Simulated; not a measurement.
# LiRb2F6Ga, PBE: a self-consistent calculation at fixed positions

Program: an electronic-structure code (development build), plane waves with its own PAW datasets. The cell is a known structure type with other elements put in, at an estimated volume. It was generated, and needn't be a real material.

## Input

Lengths are in Å, energies in eV and positions fractional. Keys for the starting density, mixing and convergence are left out.

```yaml
crystal:
  lattice:
    - [3.130216, 5.42169, 0.0]
    - [-3.130216, 5.42169, 0.0]
    - [0.0, 0.0, 5.095304]
  atoms:
    - { symbol: Li, position: [0.0, 0.0, 0.5] }
    - { symbol: Rb, position: [0.3333, 0.3333, 0.2699] }
    - { symbol: Rb, position: [0.6666, 0.6667, 0.7301] }
    - { symbol: F, position: [0.1388, 0.1392, 0.7618] }
    - { symbol: F, position: [0.722, 0.1388, 0.7618] }
    - { symbol: F, position: [0.1392, 0.722, 0.7618] }
    - { symbol: F, position: [0.278, 0.8608, 0.2382] }
    - { symbol: F, position: [0.8608, 0.8612, 0.2382] }
    - { symbol: F, position: [0.8612, 0.278, 0.2382] }
    - { symbol: Ga, position: [0.0, 0.0, 0.0] }
kpoints:
  mp_grid: { grid: [4, 4, 4], shift: [0.0, 0.0, 0.0] }
magnetization:
  spin_polarized: false
scf:
  occupations: { method: fermi_dirac }
  lower_state_search: "off"
hamiltonian:
  pseudopotentials: { kind: paw }
  xc: pbe
basis:
  ecutwfc: 420
```

## Result

- Free energy: -15383.9284 eV per cell, -1538.3928 eV per atom (its zero depends on the PAW datasets)
- Energy extrapolated to zero smearing: -15383.9284 eV per cell
- Valence electrons: 76
- k-points at the start of the run: 24
- Spin: not polarised

Electrons near each atom are the smooth valence density's integral over a sphere (radii in Å: Li 1.40, Rb 1.40, F 0.96, Ga 1.40). The spheres may overlap, only waves up to 11 Å⁻¹ are summed, and the values aren't ionic charges.

| Atom | Electrons |
|---|---|
| Li 1 | 3.70 |
| Rb 2 | 7.42 |
| Rb 3 | 7.42 |
| F 4 | 6.71 |
| F 5 | 6.71 |
| F 6 | 6.71 |
| F 7 | 6.71 |
| F 8 | 6.71 |
| F 9 | 6.71 |
| Ga 10 | 12.98 |

Long-wave Fourier components of the smooth valence density, as the integral over the cell of the density times exp(-iG·r), in electrons:

| h k l | d, Å | Re | Im |
|---|---|---|---|
| 0 1 0 | 5.422 | 21.4 | 0.00 |
| 1 1 0 | 5.422 | 21.4 | 0.00 |
| 1 0 0 | 5.422 | 21.4 | 0.00 |
| 0 0 1 | 5.095 | 9.86 | 0.00 |
| 0 1 1 | 3.713 | 7.01 | 0.00 |
| 0 1 -1 | 3.713 | 11.7 | 0.00 |
| 1 0 1 | 3.713 | 7.01 | 0.00 |
| 1 0 -1 | 3.713 | 11.7 | 0.00 |
| 1 1 1 | 3.713 | 11.7 | 0.00 |
| 1 1 -1 | 3.713 | 7.01 | 0.00 |
| 1 2 0 | 3.130 | 11.5 | 0.06 |
| 1 -1 0 | 3.130 | 11.5 | 0.06 |
| 2 1 0 | 3.130 | 11.5 | -0.05 |
| 0 2 0 | 2.711 | -6.79 | 0.00 |

This state isn't known to be the ground state.
